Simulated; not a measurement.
# YBa2PbO6, r2SCAN: a self-consistent calculation at fixed positions

Program: an electronic-structure code (development build), plane waves with its own PAW datasets. The cell is a known structure type with other elements put in, at an estimated volume. It was generated, and needn't be a real material.

## Input

Lengths are in Å, energies in eV and positions fractional. Keys for the starting density, mixing and convergence are left out.

```yaml
crystal:
  lattice:
    - [0.0, 4.35907, 4.35907]
    - [4.35907, 0.0, 4.35907]
    - [4.35907, 4.35907, 0.0]
  atoms:
    - { symbol: "Y", position: [0.5, 0.5, 0.5] }
    - { symbol: Ba, position: [0.25, 0.25, 0.25] }
    - { symbol: Ba, position: [0.75, 0.75, 0.75] }
    - { symbol: Pb, position: [0.0, 0.0, 0.0] }
    - { symbol: O, position: [0.776, 0.224, 0.224] }
    - { symbol: O, position: [0.224, 0.776, 0.224] }
    - { symbol: O, position: [0.224, 0.776, 0.776] }
    - { symbol: O, position: [0.776, 0.224, 0.776] }
    - { symbol: O, position: [0.224, 0.224, 0.776] }
    - { symbol: O, position: [0.776, 0.776, 0.224] }
kpoints:
  mp_grid: { grid: [4, 4, 4], shift: [0.0, 0.0, 0.0] }
magnetization:
  spin_polarized: false
scf:
  occupations: { method: gaussian, width: 0.0309 }
  lower_state_search: "off"
hamiltonian:
  pseudopotentials: { kind: paw }
  xc: r2scan
basis:
  ecutwfc: 500
```

## Result

- Free energy: -31126.6304 eV per cell, -3112.6630 eV per atom (its zero depends on the PAW datasets)
- Energy extrapolated to zero smearing: -31126.6267 eV per cell
- Valence electrons: 81
- k-points at the start of the run: 8
- Spin: not polarised

Electrons near each atom are the smooth valence density's integral over a sphere (radii in Å: Y 1.40, Ba 1.40, Pb 1.40, O 0.95). The spheres may overlap, only waves up to 11 Å⁻¹ are summed, and the values aren't ionic charges.

| Atom | Electrons |
|---|---|
| Y 1 | 8.75 |
| Ba 2 | 7.30 |
| Ba 3 | 7.30 |
| Pb 4 | 13.29 |
| O 5 | 5.71 |
| O 6 | 5.71 |
| O 7 | 5.71 |
| O 8 | 5.71 |
| O 9 | 5.71 |
| O 10 | 5.71 |

Long-wave Fourier components of the smooth valence density, as its integral over the cell times exp(-iG·r), in electrons:

| h k l | d, Å | Re | Im |
|---|---|---|---|
| 0 0 1 | 5.033 | 8.19 | 0.00 |
| 0 1 0 | 5.033 | 8.19 | 0.00 |
| 1 0 0 | 5.033 | 8.19 | 0.00 |
| 1 1 1 | 5.033 | 8.19 | 0.00 |
| 0 1 1 | 4.359 | 17.1 | 0.00 |
| 1 0 1 | 4.359 | 17.1 | 0.00 |
| 1 1 0 | 4.359 | 17.1 | 0.00 |
| 0 1 -1 | 3.082 | 11.7 | 0.00 |
| 1 0 -1 | 3.082 | 11.7 | 0.00 |
| 1 1 2 | 3.082 | 11.7 | 0.00 |
| 1 2 1 | 3.082 | 11.7 | 0.00 |
| 1 -1 0 | 3.082 | 11.7 | 0.00 |
| 2 1 1 | 3.082 | 11.7 | 0.00 |
| 0 1 2 | 2.629 | 0.77 | 0.00 |

This state isn't known to be the ground state.
